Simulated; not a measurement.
# Rh3Cr3As3, PBE: a self-consistent calculation at fixed positions

Program: an electronic-structure code (development build), plane waves with its own PAW datasets. The cell is a slab in vacuum. It was generated, and needn't be a real material.

## Input

Lengths are in Å, energies in eV and positions fractional. Keys for the starting density, mixing and convergence are left out.

```yaml
crystal:
  lattice:
    - [3.73822, 0.0, 0.0]
    - [-0.00141, -6.414225, 0.0]
    - [0.0, 0.0, 13.277429]
  atoms:
    - { symbol: Rh, position: [0.128133, 0.84105, 0.363144], spin: 1.0 }
    - { symbol: Rh, position: [0.026561, 0.467215, 0.267008], spin: -1.0 }
    - { symbol: Rh, position: [0.969691, 0.910747, 0.055919], spin: 1.0 }
    - { symbol: Cr, position: [0.457623, 0.156442, 0.356441], spin: -3.0 }
    - { symbol: Cr, position: [0.544024, 0.282869, 0.137381], spin: 3.0 }
    - { symbol: Cr, position: [0.458858, 0.74646, 0.184289], spin: -3.0 }
    - { symbol: As, position: [0.454359, 0.53478, 0.383918], spin: 0.0 }
    - { symbol: As, position: [0.994647, 0.038324, 0.237091], spin: 0.0 }
    - { symbol: As, position: [0.951315, 0.536211, 0.099337], spin: 0.0 }
kpoints:
  mp_grid: { grid: [5, 3, 1], shift: [0.0, 0.5, 0.0] }
magnetization:
  spin_polarized: true
  magnetic_field: -300.58
scf:
  occupations: { method: gaussian, width: 0.1437 }
hamiltonian:
  pseudopotentials: { kind: paw }
  xc: pbe
basis:
  ecutwfc: 420
```

## Result

- Free energy: -43905.9853 eV per cell, -4878.4428 eV per atom (its zero depends on the PAW datasets)
- Energy extrapolated to zero smearing: -43905.9391 eV per cell
- Valence electrons: 138
- k-points at the start of the run: 8
- Spin: collinear
- Total spin moment of the cell: about -2.9 μB

Electrons near each atom are the smooth valence density's integral over a sphere (radii in Å: Rh 1.40, Cr 1.40, As 1.40). The spheres may overlap, only waves up to 11 Å⁻¹ are summed, and the values aren't ionic charges. The spin moments are the program's own, from other spheres that don't overlap.

| Atom | Electrons | Spin moment, μB |
|---|---|---|
| Rh 1 | 16.61 | -0.04 |
| Rh 2 | 16.63 | 0.00 |
| Rh 3 | 16.08 | -0.12 |
| Cr 4 | 13.31 | -2.73 |
| Cr 5 | 13.19 | 2.77 |
| Cr 6 | 13.26 | -2.77 |
| As 7 | 14.40 | 0.07 |
| As 8 | 14.64 | 0.02 |
| As 9 | 14.53 | -0.01 |

Long-wave Fourier components of the smooth valence density, as its integral over the cell times exp(-iG·r), in electrons:

| h k l | d, Å | Re | Im |
|---|---|---|---|
| 0 0 1 | 13.277 | 11.0 | -101 |
| 0 0 2 | 6.639 | -26.7 | -2.67 |
| 0 1 0 | 6.414 | -2.98 | 10.4 |
| 0 1 1 | 5.776 | 6.06 | 7.24 |
| 0 1 -1 | 5.776 | -1.49 | -1.08 |
| 0 1 2 | 4.613 | 3.07 | 10.1 |
| 0 1 -2 | 4.613 | 2.85 | 3.77 |
| 0 0 3 | 4.426 | 12.9 | -23.0 |
| 1 0 0 | 3.738 | 13.8 | -10.8 |
| 0 1 3 | 3.643 | 16.9 | 7.84 |
| 0 1 -3 | 3.643 | 0.39 | -0.98 |
| 1 0 1 | 3.598 | 7.51 | 7.71 |
| 1 0 -1 | 3.598 | 27.8 | 23.8 |
| 0 0 4 | 3.319 | -26.8 | -12.1 |

This state isn't known to be the ground state.
